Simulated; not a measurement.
# B2Co3Hf, PBE: a self-consistent calculation at fixed positions

Program: an electronic-structure code (development build), plane waves with its own PAW datasets. The cell is strained, with displaced atoms. It was generated, and needn't be a real material.

## Input

Lengths are in Å, energies in eV and positions fractional. Keys for the starting density, mixing and convergence are left out.

```yaml
crystal:
  lattice:
    - [2.332704, 4.258837, 0.020847]
    - [-2.397131, 4.296034, 0.017908]
    - [0.001844, 0.014035, 3.02188]
  atoms:
    - { symbol: B, position: [0.318666, 0.341519, 0.988994] }
    - { symbol: B, position: [0.673004, 0.665108, 0.011278] }
    - { symbol: Co, position: [0.48942, 0.502235, 0.486417] }
    - { symbol: Co, position: [0.508262, 0.986991, 0.516842] }
    - { symbol: Co, position: [0.004219, 0.502418, 0.512097] }
    - { symbol: Hf, position: [0.991079, 0.01456, 0.003129] }
kpoints:
  mp_grid: { grid: [5, 4, 6], shift: [0.0, 0.0, 0.5] }
magnetization:
  spin_polarized: false
scf:
  occupations: { method: fermi_dirac, width: 0.02 }
  lower_state_search: "off"
hamiltonian:
  pseudopotentials: { kind: paw }
  xc: pbe
basis:
  ecutwfc: 420
```

## Result

- Free energy: -31414.8714 eV per cell, -5235.8119 eV per atom (its zero depends on the PAW datasets)
- Energy extrapolated to zero smearing: -31414.8687 eV per cell
- Valence electrons: 83
- k-points at the start of the run: 60
- Spin: not polarised

Electrons near each atom are the smooth valence density's integral over a sphere (radii in Å: B 1.15, Co 1.39, Hf 1.40). The spheres may overlap, only waves up to 11 Å⁻¹ are summed, and the values aren't ionic charges.

| Atom | Electrons |
|---|---|
| B 1 | 3.20 |
| B 2 | 3.19 |
| Co 3 | 17.53 |
| Co 4 | 17.61 |
| Co 5 | 17.78 |
| Hf 6 | 23.94 |

Long-wave Fourier components of the smooth valence density, as its integral over the cell times exp(-iG·r), in electrons:

| h k l | d, Å | Re | Im |
|---|---|---|---|
| 1 1 0 | 4.277 | 4.16 | 0.18 |
| 0 1 0 | 4.166 | 4.00 | -0.24 |
| 1 0 0 | 4.112 | 4.46 | 0.52 |
| 0 0 1 | 3.022 | -17.7 | 0.89 |
| 1 1 1 | 2.479 | 25.1 | -4.60 |
| 1 2 0 | 2.459 | 5.46 | -4.26 |
| 1 1 -1 | 2.457 | 25.1 | 2.06 |
| 0 1 1 | 2.450 | 25.0 | -1.58 |
| 0 1 -1 | 2.442 | 24.9 | -3.57 |
| 1 0 1 | 2.442 | 25.0 | 1.61 |
| 1 0 -1 | 2.429 | 24.9 | 0.92 |
| 2 1 0 | 2.425 | 5.46 | -0.44 |
| 1 -1 0 | 2.365 | 5.02 | 4.68 |
| 2 2 0 | 2.139 | 42.6 | -0.09 |

This state isn't known to be the ground state.
